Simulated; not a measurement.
# O8Hg2S2, PBE: a self-consistent calculation at fixed positions

Program: an electronic-structure code (development build), plane waves with its own PAW datasets. The cell is a slab in vacuum. It was generated, and needn't be a real material.

## Input

Lengths are in Å, energies in eV and positions fractional. Keys for the starting density, mixing and convergence are left out.

```yaml
crystal:
  lattice:
    - [6.700191, 0.0, 0.0]
    - [0.013504, 6.513352, 0.0]
    - [0.0, 0.0, 16.012337]
  atoms:
    - { symbol: O, position: [0.111863, 0.998858, 0.0189] }
    - { symbol: O, position: [0.652144, 0.500631, 0.040931] }
    - { symbol: O, position: [0.747787, 0.005375, 0.026463] }
    - { symbol: O, position: [0.628331, 0.497105, 0.189815] }
    - { symbol: O, position: [0.953454, 0.186429, 0.129569] }
    - { symbol: O, position: [0.955184, 0.807091, 0.128602] }
    - { symbol: O, position: [0.395096, 0.690209, 0.101125] }
    - { symbol: O, position: [0.394312, 0.308521, 0.103204] }
    - { symbol: Hg, position: [0.435062, 0.002036, 0.078354] }
    - { symbol: Hg, position: [0.008567, 0.5062, 0.110739] }
    - { symbol: S, position: [0.932556, 0.995373, 0.077186] }
    - { symbol: S, position: [0.510158, 0.497277, 0.109584] }
kpoints:
  mp_grid: { grid: [3, 3, 1], shift: [0.5, 0.0, 0.0] }
magnetization:
  spin_polarized: false
scf:
  occupations: { method: fermi_dirac }
  lower_state_search: "off"
hamiltonian:
  pseudopotentials: { kind: paw }
  xc: pbe
basis:
  ecutwfc: 420
```

## Result

- Free energy: -33960.3160 eV per cell, -2830.0263 eV per atom (its zero depends on the PAW datasets)
- Energy extrapolated to zero smearing: -33960.3109 eV per cell
- Valence electrons: 100
- k-points at the start of the run: 5
- Spin: not polarised

Electrons near each atom are the smooth valence density's integral over a sphere (radii in Å: O 0.95, Hg 1.40, S 1.32). The spheres may overlap, only waves up to 11 Å⁻¹ are summed, and the values aren't ionic charges.

| Atom | Electrons |
|---|---|
| O 1 | 5.85 |
| O 2 | 5.95 |
| O 3 | 5.89 |
| O 4 | 5.84 |
| O 5 | 5.89 |
| O 6 | 5.96 |
| O 7 | 5.96 |
| O 8 | 6.00 |
| Hg 9 | 18.55 |
| Hg 10 | 18.43 |
| S 11 | 9.74 |
| S 12 | 10.25 |

Long-wave Fourier components of the smooth valence density, as its integral over the cell times exp(-iG·r), in electrons:

| h k l | d, Å | Re | Im |
|---|---|---|---|
| 0 0 1 | 16.012 | 79.2 | -52.6 |
| 0 0 2 | 8.006 | 31.9 | -75.2 |
| 1 0 0 | 6.700 | -0.15 | 1.51 |
| 0 1 0 | 6.513 | -0.05 | 0.33 |
| 1 0 1 | 6.181 | 0.25 | -1.31 |
| 1 0 -1 | 6.181 | -1.64 | 0.78 |
| 0 1 1 | 6.033 | 5.82 | 8.61 |
| 0 1 -1 | 6.033 | 5.47 | -7.97 |
| 0 0 3 | 5.337 | -11.4 | -62.6 |
| 1 0 2 | 5.138 | -5.22 | -3.72 |
| 1 0 -2 | 5.138 | -0.88 | -0.56 |
| 0 1 2 | 5.053 | 16.5 | 6.52 |
| 0 1 -2 | 5.053 | 15.7 | -6.12 |
| 1 1 0 | 4.675 | -5.11 | -6.13 |

This state isn't known to be the ground state.
